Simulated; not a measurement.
# Bi2O9PbNb2, a composed functional: a self-consistent calculation at fixed positions

Program: an electronic-structure code (development build), plane waves with its own PAW datasets. The cell is disordered. It was generated, and needn't be a real material.

## Input

Lengths are in Å, energies in eV and positions fractional. Keys for the starting density, mixing and convergence are left out.

```yaml
crystal:
  lattice:
    - [5.847726, -0.109637, -0.174731]
    - [0.63535, 5.688044, 0.932434]
    - [-0.088552, -0.171658, 6.472572]
  atoms:
    - { symbol: Bi, position: [0.295163, 0.869569, 0.940572] }
    - { symbol: Bi, position: [0.975936, 0.133577, 0.265736] }
    - { symbol: O, position: [0.389527, 0.035555, 0.564435] }
    - { symbol: O, position: [0.596958, 0.276758, 0.035966] }
    - { symbol: Pb, position: [0.353644, 0.457715, 0.288207] }
    - { symbol: O, position: [0.025595, 0.559183, 0.021717] }
    - { symbol: O, position: [0.677782, 0.941191, 0.087701] }
    - { symbol: Nb, position: [0.79944, 0.857905, 0.719177] }
    - { symbol: Nb, position: [0.069277, 0.342705, 0.692256] }
    - { symbol: O, position: [0.512451, 0.221606, 0.75717] }
    - { symbol: O, position: [0.684645, 0.266383, 0.508183] }
    - { symbol: O, position: [0.520459, 0.536303, 0.814734] }
    - { symbol: O, position: [0.35826, 0.879009, 0.324171] }
    - { symbol: O, position: [0.103722, 0.738197, 0.457477] }
kpoints:
  mp_grid: { grid: [3, 3, 3], shift: [0.0, 0.0, 0.0] }
magnetization:
  spin_polarized: false
scf:
  occupations: { method: methfessel_paxton, width: 0.0281 }
  lower_state_search: "off"
hamiltonian:
  pseudopotentials: { kind: paw }
  xc: { exchange: r2scan, correlation: pbe }
basis:
  ecutwfc: 500
```

## Result

- Free energy: -50952.3918 eV per cell, -3639.4566 eV per atom (its zero depends on the PAW datasets)
- Energy extrapolated to zero smearing: -50952.3918 eV per cell
- Valence electrons: 124
- k-points at the start of the run: 14
- Spin: not polarised

Electrons near each atom are the smooth valence density's integral over a sphere (radii in Å: Bi 1.40, O 0.95, Pb 1.40, Nb 1.40). The spheres may overlap, only waves up to 11 Å⁻¹ are summed, and the values aren't ionic charges.

| Atom | Electrons |
|---|---|
| Bi 1 | 12.61 |
| Bi 2 | 12.55 |
| O 3 | 5.42 |
| O 4 | 5.35 |
| Pb 5 | 11.88 |
| O 6 | 5.50 |
| O 7 | 5.43 |
| Nb 8 | 10.64 |
| Nb 9 | 10.75 |
| O 10 | 5.38 |
| O 11 | 5.47 |
| O 12 | 5.40 |
| O 13 | 5.44 |
| O 14 | 5.46 |

Long-wave Fourier components of the smooth valence density, as its integral over the cell times exp(-iG·r), in electrons:

| h k l | d, Å | Re | Im |
|---|---|---|---|
| 0 0 1 | 6.408 | 1.34 | 3.12 |
| 1 0 0 | 5.821 | -3.57 | -11.1 |
| 0 1 0 | 5.722 | 9.20 | -6.65 |
| 0 1 1 | 4.594 | -3.62 | 7.89 |
| 1 0 -1 | 4.432 | 2.85 | 4.92 |
| 1 1 0 | 4.285 | 7.82 | 7.71 |
| 1 0 1 | 4.195 | -14.1 | -1.79 |
| 0 1 -1 | 4.003 | 2.99 | 8.78 |
| 1 -1 0 | 3.903 | -8.99 | 4.94 |
| 1 1 1 | 3.669 | 0.24 | -17.8 |
| 1 -1 -1 | 3.546 | -13.5 | -0.33 |
| 1 1 -1 | 3.463 | 0.72 | 13.9 |
| 0 0 2 | 3.204 | -9.03 | 2.18 |
| 1 -1 1 | 3.155 | 6.20 | 0.02 |

This state isn't known to be the ground state.
